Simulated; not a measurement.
# Sc6Ga2Cd4, r2SCAN: a self-consistent calculation at fixed positions

Program: an electronic-structure code (development build), plane waves with its own PAW datasets. The cell is a stack of two films. It was generated, and needn't be a real material.

## Input

Lengths are in Å, energies in eV and positions fractional. Keys for the starting density, mixing and convergence are left out.

```yaml
crystal:
  lattice:
    - [3.719286, 0.007794, -0.033665]
    - [0.010998, 5.164344, -0.020789]
    - [-0.127157, -0.05565, 13.905571]
  atoms:
    - { symbol: Sc, position: [0.404006, 0.577014, 0.110111] }
    - { symbol: Sc, position: [0.866635, 0.050607, 0.193097] }
    - { symbol: Ga, position: [0.368691, 0.060917, 0.023918] }
    - { symbol: Ga, position: [0.908481, 0.561837, 0.255052] }
    - { symbol: Cd, position: [0.744214, 0.811682, 0.387308] }
    - { symbol: Cd, position: [0.777227, 0.270831, 0.567174] }
    - { symbol: Cd, position: [0.734974, 0.773579, 0.734657] }
    - { symbol: Cd, position: [0.746023, 0.299654, 0.904156] }
    - { symbol: Sc, position: [0.237264, 0.307036, 0.385406] }
    - { symbol: Sc, position: [0.238269, 0.770391, 0.566774] }
    - { symbol: Sc, position: [0.190312, 0.287424, 0.730795] }
    - { symbol: Sc, position: [0.22432, 0.8119, 0.896644] }
kpoints:
  mp_grid: { grid: [5, 4, 2], shift: [0.0, 0.5, 0.5] }
magnetization:
  spin_polarized: false
scf:
  occupations: { method: fermi_dirac }
  lower_state_search: "off"
hamiltonian:
  pseudopotentials: { kind: paw }
  xc: r2scan
basis:
  ecutwfc: 500
```

## Result

- Free energy: -53497.7932 eV per cell, -4458.1494 eV per atom (its zero depends on the PAW datasets)
- Energy extrapolated to zero smearing: -53497.6165 eV per cell
- Valence electrons: 172
- k-points at the start of the run: 20
- Spin: not polarised

Electrons near each atom are the smooth valence density's integral over a sphere (radii in Å: Sc 1.40, Ga 1.40, Cd 1.40). The spheres may overlap, only waves up to 11 Å⁻¹ are summed, and the values aren't ionic charges.

| Atom | Electrons |
|---|---|
| Sc 1 | 9.42 |
| Sc 2 | 9.44 |
| Ga 3 | 12.39 |
| Ga 4 | 12.47 |
| Cd 5 | 18.95 |
| Cd 6 | 18.85 |
| Cd 7 | 18.88 |
| Cd 8 | 18.88 |
| Sc 9 | 9.40 |
| Sc 10 | 9.35 |
| Sc 11 | 9.40 |
| Sc 12 | 9.63 |

Long-wave Fourier components of the smooth valence density, as its integral over the cell times exp(-iG·r), in electrons:

| h k l | d, Å | Re | Im |
|---|---|---|---|
| 0 0 1 | 13.903 | -4.88 | 8.77 |
| 0 0 2 | 6.952 | -1.52 | 8.82 |
| 0 1 0 | 5.164 | 1.45 | 1.02 |
| 0 1 -1 | 4.854 | -3.54 | -10.9 |
| 0 1 1 | 4.829 | 12.2 | -5.06 |
| 0 0 3 | 4.635 | 6.18 | 5.81 |
| 0 1 -2 | 4.161 | 15.1 | -21.7 |
| 0 1 2 | 4.130 | 6.23 | -20.1 |
| 1 0 0 | 3.719 | 5.79 | 31.4 |
| 1 0 -1 | 3.609 | -8.56 | -10.5 |
| 1 0 1 | 3.576 | -16.1 | -20.8 |
| 0 0 4 | 3.476 | -8.04 | 4.61 |
| 0 1 -3 | 3.463 | -20.7 | 16.4 |
| 0 1 3 | 3.436 | 33.8 | -4.80 |

This state isn't known to be the ground state.
